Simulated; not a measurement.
# O, a composed functional: a self-consistent calculation at fixed positions

Program: an electronic-structure code (development build), plane waves with its own PAW datasets. The system is an isolated atom, molecule or cluster in a periodic box.

## Input

Lengths are in Å, energies in eV and positions fractional. Keys for the starting density, mixing and convergence are left out.

```yaml
crystal:
  lattice:
    - [11.413632, 0.0, 0.0]
    - [0.0, 10.369957, 0.0]
    - [0.0, 0.0, 9.559876]
  atoms:
    - { symbol: O, position: [0.214112, 0.956677, 0.950712] }
kpoints:
  mp_grid: { grid: [1, 1, 1], shift: [0.0, 0.0, 0.0] }
magnetization:
  spin_polarized: false
scf:
  occupations: { method: fermi_dirac }
  lower_state_search: "off"
hamiltonian:
  pseudopotentials: { kind: paw }
  xc:
    exchange: { pbe: { weight: 1.0, kappa: 1.07, mu: 0.2351 } }
    correlation: lyp
basis:
  ecutwfc: 420
```

## Result

- Free energy: -563.5576 eV per cell, -563.5576 eV per atom (its zero depends on the PAW datasets)
- Energy extrapolated to zero smearing: -563.3666 eV per cell
- Valence electrons: 6
- k-points at the start of the run: 1
- Spin: not polarised

Electrons near each atom are the smooth valence density's integral over a sphere (radii in Å: O 0.95). The spheres may overlap, only waves up to 11 Å⁻¹ are summed, and the values aren't ionic charges.

| Atom | Electrons |
|---|---|
| O 1 | 4.99 |

Long-wave Fourier components of the smooth valence density, as its integral over the cell times exp(-iG·r), in electrons:

| h k l | d, Å | Re | Im |
|---|---|---|---|
| 1 0 0 | 11.414 | 1.30 | -5.69 |
| 0 1 0 | 10.370 | 5.59 | 1.56 |
| 0 0 1 | 9.560 | 5.49 | 1.76 |
| 1 1 0 | 7.675 | 2.69 | -4.96 |
| 1 -1 0 | 7.675 | -0.26 | -5.64 |
| 1 0 1 | 7.329 | 2.86 | -4.83 |
| 1 0 -1 | 7.329 | -0.47 | -5.59 |
| 0 1 1 | 7.029 | 4.66 | 3.07 |
| 0 1 -1 | 7.029 | 5.58 | -0.21 |
| 1 1 1 | 5.985 | 3.93 | -3.76 |
| 1 1 -1 | 5.985 | 1.02 | -5.34 |
| 1 -1 1 | 5.985 | 1.41 | -5.25 |
| 1 -1 -1 | 5.985 | -1.90 | -5.09 |
| 2 0 0 | 5.707 | -4.85 | -2.35 |

This state isn't known to be the ground state.
